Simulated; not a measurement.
# Si2S2Hf2, PBE: a self-consistent calculation at fixed positions

Program: an electronic-structure code (development build), plane waves with its own PAW datasets. The cell is a slab in vacuum. It was generated, and needn't be a real material.

## Input

Lengths are in Å, energies in eV and positions fractional. Keys for the starting density, mixing and convergence are left out.

```yaml
crystal:
  lattice:
    - [8.013428, 0.0, 0.0]
    - [0.021368, -3.536802, 0.0]
    - [0.0, 0.0, 19.03618819]
  atoms:
    - { symbol: Si, position: [0.016858, 0.874784, 0.55524607] }
    - { symbol: Si, position: [0.007191, 0.532578, 0.45326412] }
    - { symbol: S, position: [0.609065, 0.467021, 0.5538865] }
    - { symbol: S, position: [0.369205, 0.984563, 0.45497064] }
    - { symbol: Hf, position: [0.281758, 0.465877, 0.54686122] }
    - { symbol: Hf, position: [0.742411, 0.014369, 0.44475393] }
kpoints:
  mp_grid: { grid: [3, 5, 1], shift: [0.5, 0.0, 0.0] }
magnetization:
  spin_polarized: false
scf:
  occupations: { method: fermi_dirac }
hamiltonian:
  pseudopotentials: { kind: paw }
  xc: pbe
basis:
  ecutwfc: 420
```

## Result

- Free energy: -34517.3893 eV per cell, -5752.8982 eV per atom (its zero depends on the PAW datasets)
- Energy extrapolated to zero smearing: -34517.3010 eV per cell
- Valence electrons: 72
- k-points at the start of the run: 8
- Spin: not polarised

Electrons near each atom are the smooth valence density's integral over a sphere (radii in Å: Si 1.40, S 1.32, Hf 1.40). The spheres may overlap, only waves up to 11 Å⁻¹ are summed, and the values aren't ionic charges.

| Atom | Electrons |
|---|---|
| Si 1 | 3.24 |
| Si 2 | 3.26 |
| S 3 | 5.18 |
| S 4 | 5.26 |
| Hf 5 | 23.93 |
| Hf 6 | 23.67 |

Long-wave Fourier components of the smooth valence density, as the integral over the cell of the density times exp(-iG·r), in electrons:

| h k l | d, Å | Re | Im |
|---|---|---|---|
| 0 0 1 | 19.036 | -67.3 | -0.76 |
| 0 0 2 | 9.518 | 54.3 | 1.26 |
| 1 0 0 | 8.013 | -7.03 | -0.58 |
| 1 0 1 | 7.386 | 19.3 | -0.20 |
| 1 0 -1 | 7.386 | -5.83 | 2.18 |
| 0 0 3 | 6.345 | -36.2 | -1.31 |
| 1 0 2 | 6.130 | -29.0 | 0.12 |
| 1 0 -2 | 6.130 | 17.4 | -4.28 |
| 1 0 3 | 4.975 | 34.9 | 0.57 |
| 1 0 -3 | 4.975 | -26.2 | 6.40 |
| 0 0 4 | 4.759 | 16.6 | 0.81 |
| 1 0 4 | 4.092 | -36.2 | -1.53 |
| 1 0 -4 | 4.092 | 31.4 | -8.03 |
| 2 0 0 | 4.007 | -34.2 | 5.36 |

This state isn't known to be the ground state.
